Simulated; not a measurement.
# NaScSe2, a composed functional: a self-consistent calculation at fixed positions

Program: an electronic-structure code (development build), plane waves with its own PAW datasets. The cell matches entry 7062019 of the Crystallography Open Database, at 1.009 times its volume per atom.

## Input

Lengths are in Å, energies in eV and positions fractional. Keys for the starting density, mixing and convergence are left out.

```yaml
crystal:
  lattice:
    - [1.965525, 3.404389, 0.0]
    - [-1.965525, 3.404389, 0.0]
    - [0.0, -2.26959, 6.923718]
  atoms:
    - { symbol: Na, position: [0.0, 0.0, 0.0] }
    - { symbol: Sc, position: [0.5, 0.5, 0.5] }
    - { symbol: Se, position: [0.23958, 0.23958, 0.71874] }
    - { symbol: Se, position: [0.76042, 0.76042, 0.28126] }
kpoints:
  mp_grid: { grid: [3, 3, 2], shift: [0, 0, 0] }
magnetization:
  spin_polarized: false
scf:
  occupations: { method: fermi_dirac }
hamiltonian:
  pseudopotentials: { kind: paw }
  xc: { preset: r2scan0, exx: 0.122 }
basis:
  ecutwfc: 500
```

## Result

The hybrid ran on the mesh above. Its free energy and density were then corrected to a 5×5×3 mesh, by adding the change that an r2SCAN run showed between the two meshes.

- Free energy: -14591.8105 eV per cell, -3647.9526 eV per atom (its zero depends on the PAW datasets)
- Valence electrons: 52
- k-points at the start of the run: 8
- Spin: not polarised

Electrons near each atom are the smooth valence density's integral over a sphere (radii in Å: Na 1.40, Sc 1.40, Se 1.40). The spheres may overlap, only waves up to 11 Å⁻¹ are summed, and the values aren't ionic charges.

| Atom | Electrons |
|---|---|
| Na 1 | 8.22 |
| Sc 2 | 9.42 |
| Se 3 | 15.16 |
| Se 4 | 15.16 |

Long-wave Fourier components of the smooth valence density, as its integral over the cell times exp(-iG·r), in electrons:

| h k l | d, Å | Re | Im |
|---|---|---|---|
| 0 0 1 | 6.924 | -7.06 | 0.00 |
| 0 0 2 | 3.462 | -8.14 | 0.00 |
| 1 0 0 | 3.360 | 1.71 | 0.00 |
| 0 1 0 | 3.360 | 1.71 | 0.00 |
| 1 1 -1 | 3.360 | 1.71 | 0.00 |
| 1 0 -1 | 3.235 | -9.36 | 0.00 |
| 0 1 -1 | 3.235 | -9.36 | 0.00 |
| 1 1 0 | 3.235 | -9.36 | 0.00 |
| 0 1 1 | 2.847 | 32.9 | 0.00 |
| 1 0 1 | 2.847 | 32.9 | 0.00 |
| 1 1 -2 | 2.847 | 32.9 | 0.00 |
| 1 0 -2 | 2.633 | 7.19 | 0.00 |
| 0 1 -2 | 2.633 | 7.19 | 0.00 |
| 1 1 1 | 2.633 | 7.19 | 0.00 |

This state isn't known to be the ground state.
